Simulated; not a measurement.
# Tl3Pd3Gd3, LDA: a self-consistent calculation at fixed positions

Program: an electronic-structure code (development build), plane waves with its own PAW datasets. The cell is strained, with displaced atoms. It was generated, and needn't be a real material.

## Input

Lengths are in Å, energies in eV and positions fractional. Keys for the starting density, mixing and convergence are left out.

```yaml
crystal:
  lattice:
    - [3.991149, 6.89921, -0.069653]
    - [-3.861201, 6.824185, 0.112741]
    - [-0.089412, 0.012195, 3.805506]
  atoms:
    - { symbol: Tl, position: [0.25087, 0.757613, 0.9563] }
    - { symbol: Tl, position: [0.749625, 0.998136, 0.025088] }
    - { symbol: Tl, position: [0.025189, 0.235549, 0.001402] }
    - { symbol: Pd, position: [0.01442, 0.985012, 0.499884] }
    - { symbol: Pd, position: [0.352633, 0.311772, 0.058935] }
    - { symbol: Pd, position: [0.661239, 0.696413, 0.031811] }
    - { symbol: Gd, position: [0.574245, 0.425684, 0.564567] }
    - { symbol: Gd, position: [0.412439, 0.997187, 0.512213] }
    - { symbol: Gd, position: [0.976051, 0.59794, 0.498725] }
kpoints:
  mp_grid: { grid: [3, 3, 5], shift: [0.5, 0.0, 0.5] }
magnetization:
  spin_polarized: false
scf:
  occupations: { method: fermi_dirac }
  lower_state_search: "off"
hamiltonian:
  pseudopotentials: { kind: paw }
  xc: lda
basis:
  ecutwfc: 420
```

## Result

- Free energy: -81339.7026 eV per cell, -9037.7447 eV per atom (its zero depends on the PAW datasets)
- Energy extrapolated to zero smearing: -81338.3904 eV per cell
- Valence electrons: 147
- k-points at the start of the run: 23
- Spin: not polarised

Electrons near each atom are the smooth valence density's integral over a sphere (radii in Å: Tl 1.40, Pd 1.40, Gd 1.40). The spheres may overlap, only waves up to 11 Å⁻¹ are summed, and the values aren't ionic charges.

| Atom | Electrons |
|---|---|
| Tl 1 | 11.53 |
| Tl 2 | 11.47 |
| Tl 3 | 11.43 |
| Pd 4 | 17.49 |
| Pd 5 | 17.29 |
| Pd 6 | 17.35 |
| Gd 7 | 15.83 |
| Gd 8 | 15.93 |
| Gd 9 | 15.86 |

Long-wave Fourier components of the smooth valence density, as its integral over the cell times exp(-iG·r), in electrons:

| h k l | d, Å | Re | Im |
|---|---|---|---|
| 1 0 0 | 6.867 | -3.15 | -1.26 |
| 1 1 0 | 6.861 | -3.60 | -0.63 |
| 0 1 0 | 6.755 | 6.36 | 4.30 |
| 2 1 0 | 3.985 | 12.2 | -0.78 |
| 1 -1 0 | 3.922 | 21.5 | -11.6 |
| 1 2 0 | 3.919 | 16.4 | -7.87 |
| 0 0 1 | 3.802 | 1.34 | -0.97 |
| 2 0 0 | 3.434 | 18.6 | 0.65 |
| 2 2 0 | 3.430 | 19.7 | 2.62 |
| 1 0 -1 | 3.381 | -11.1 | 1.66 |
| 0 2 0 | 3.377 | 8.10 | 1.68 |
| 0 1 1 | 3.377 | -7.13 | -4.37 |
| 1 1 1 | 3.336 | -6.55 | 10.8 |
| 1 1 -1 | 3.316 | -14.0 | -8.88 |

This state isn't known to be the ground state.
